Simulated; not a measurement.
# K4Ni2P3, r2SCAN: a self-consistent calculation at fixed positions

Program: an electronic-structure code (development build), plane waves with its own PAW datasets. The cell is a crystal's, with a point defect. It was generated, and needn't be a real material.

## Input

Lengths are in Å, energies in eV and positions fractional. Keys for the starting density, mixing and convergence are left out.

```yaml
crystal:
  lattice:
    - [6.458584, -0.123589, 0.09567]
    - [3.360454, -6.984652, -0.150992]
    - [-0.083976, -0.164446, -5.653024]
  atoms:
    - { symbol: K, position: [0.777998, 0.439516, 0.763943] }
    - { symbol: K, position: [0.231948, 0.566112, 0.266635] }
    - { symbol: K, position: [0.415078, 0.163408, 0.761107] }
    - { symbol: K, position: [0.622858, 0.798774, 0.26356] }
    - { symbol: Ni, position: [0.987555, 0.988102, 0.956438] }
    - { symbol: Ni, position: [0.032023, 0.973145, 0.533641] }
    - { symbol: P, position: [0.324956, 0.77048, 0.782258] }
    - { symbol: P, position: [0.051673, 0.220293, 0.219867] }
    - { symbol: P, position: [0.943487, 0.803691, 0.756167] }
kpoints:
  mp_grid: { grid: [3, 3, 3], shift: [0.5, 0.0, 0.5] }
magnetization:
  spin_polarized: false
scf:
  occupations: { method: fermi_dirac }
  lower_state_search: "off"
hamiltonian:
  pseudopotentials: { kind: paw }
  xc: r2scan
total_charge: 1
basis:
  ecutwfc: 500
```

## Result

- Free energy: -20144.9851 eV per cell, -2238.3317 eV per atom (its zero depends on the PAW datasets)
- Energy extrapolated to zero smearing: -20144.9078 eV per cell
- Valence electrons: 86
- k-points at the start of the run: 14
- Spin: not polarised

Electrons near each atom are the smooth valence density's integral over a sphere (radii in Å: K 1.40, Ni 1.38, P 1.39). The spheres may overlap, only waves up to 11 Å⁻¹ are summed, and the values aren't ionic charges.

| Atom | Electrons |
|---|---|
| K 1 | 7.86 |
| K 2 | 7.83 |
| K 3 | 7.81 |
| K 4 | 7.81 |
| Ni 5 | 17.86 |
| Ni 6 | 17.77 |
| P 7 | 4.50 |
| P 8 | 4.18 |
| P 9 | 5.14 |

Long-wave Fourier components of the smooth valence density, as its integral over the cell times exp(-iG·r), in electrons:

| h k l | d, Å | Re | Im |
|---|---|---|---|
| 0 1 0 | 6.910 | 28.5 | 9.04 |
| 1 1 0 | 5.937 | 26.3 | -0.59 |
| 1 0 0 | 5.761 | 29.0 | -4.09 |
| 0 0 1 | 5.644 | 1.23 | 11.7 |
| 0 1 1 | 4.502 | 7.00 | 6.95 |
| 0 1 -1 | 4.251 | -6.45 | -12.2 |
| 1 0 -1 | 4.141 | 4.43 | -1.31 |
| 1 1 -1 | 4.098 | -1.47 | -8.20 |
| 1 1 1 | 4.083 | 1.51 | 10.7 |
| 1 0 1 | 3.930 | -3.52 | 9.47 |
| 1 2 0 | 3.821 | 19.4 | 8.79 |
| 1 -1 0 | 3.681 | 25.5 | -4.63 |
| 0 2 0 | 3.455 | 22.3 | 6.11 |
| 2 1 0 | 3.226 | 44.9 | -2.93 |

This state isn't known to be the ground state.
